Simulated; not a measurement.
# Os4Se8, PBE: a self-consistent calculation at fixed positions

Program: an electronic-structure code (development build), plane waves with its own PAW datasets. The cell is a slab in vacuum. It was generated, and needn't be a real material.

## Input

Lengths are in Å, energies in eV and positions fractional. Keys for the starting density, mixing and convergence are left out.

```yaml
crystal:
  lattice:
    - [5.867827, 0.0, 0.0]
    - [0.166645, -5.789869, 0.0]
    - [0.0, 0.0, 21.35984375]
  atoms:
    - { symbol: Os, position: [0.008751, 0.983066, 0.43023342] }
    - { symbol: Os, position: [0.998606, 0.454803, 0.57344178] }
    - { symbol: Os, position: [0.516855, 0.469579, 0.43565073] }
    - { symbol: Os, position: [0.495388, 0.950184, 0.57361202] }
    - { symbol: Se, position: [0.366492, 0.341225, 0.53402649] }
    - { symbol: Se, position: [0.611828, 0.123153, 0.4025627] }
    - { symbol: Se, position: [0.102522, 0.819667, 0.60205701] }
    - { symbol: Se, position: [0.865884, 0.60432, 0.46560365] }
    - { symbol: Se, position: [0.59417, 0.569925, 0.59992258] }
    - { symbol: Se, position: [0.402558, 0.867437, 0.46164674] }
    - { symbol: Se, position: [0.879371, 0.099159, 0.53677188] }
    - { symbol: Se, position: [0.106992, 0.393194, 0.39794299] }
kpoints:
  mp_grid: { grid: [3, 3, 1], shift: [0.0, 0.0, 0.0] }
magnetization:
  spin_polarized: false
scf:
  occupations: { method: fermi_dirac }
  lower_state_search: "off"
hamiltonian:
  pseudopotentials: { kind: paw }
  xc: pbe
efield:
  axis: 3
  dipole_correction: true
  amplitude: -0.108
basis:
  ecutwfc: 420
```

## Result

- Free energy: -89284.7444 eV per cell, -7440.3954 eV per atom (its zero depends on the PAW datasets)
- Energy extrapolated to zero smearing: -89284.6476 eV per cell
- Valence electrons: 192
- k-points at the start of the run: 5
- Spin: not polarised

Electrons near each atom are the smooth valence density's integral over a sphere (radii in Å: Os 1.40, Se 1.40). The spheres may overlap, only waves up to 11 Å⁻¹ are summed, and the values aren't ionic charges.

| Atom | Electrons |
|---|---|
| Os 1 | 14.92 |
| Os 2 | 15.16 |
| Os 3 | 15.35 |
| Os 4 | 14.98 |
| Se 5 | 15.45 |
| Se 6 | 15.53 |
| Se 7 | 15.29 |
| Se 8 | 15.44 |
| Se 9 | 15.32 |
| Se 10 | 15.40 |
| Se 11 | 15.36 |
| Se 12 | 15.13 |

Long-wave Fourier components of the smooth valence density, as the integral over the cell of the density times exp(-iG·r), in electrons:

| h k l | d, Å | Re | Im |
|---|---|---|---|
| 0 0 1 | 21.360 | -170 | 1.21 |
| 0 0 2 | 10.680 | 113 | -1.45 |
| 0 0 3 | 7.120 | -41.2 | 0.30 |
| 1 0 0 | 5.865 | -1.43 | 1.77 |
| 0 1 0 | 5.790 | -5.62 | -1.65 |
| 1 0 1 | 5.656 | 2.93 | -1.87 |
| 1 0 -1 | 5.656 | 0.67 | -2.09 |
| 0 1 1 | 5.588 | -9.67 | -0.72 |
| 0 1 -1 | 5.588 | 18.3 | 4.27 |
| 0 0 4 | 5.340 | -20.9 | 1.85 |
| 1 0 2 | 5.141 | -4.68 | 1.75 |
| 1 0 -2 | 5.141 | -0.50 | 3.05 |
| 0 1 2 | 5.090 | 18.3 | 1.76 |
| 0 1 -2 | 5.090 | -20.3 | -5.80 |

This state isn't known to be the ground state.
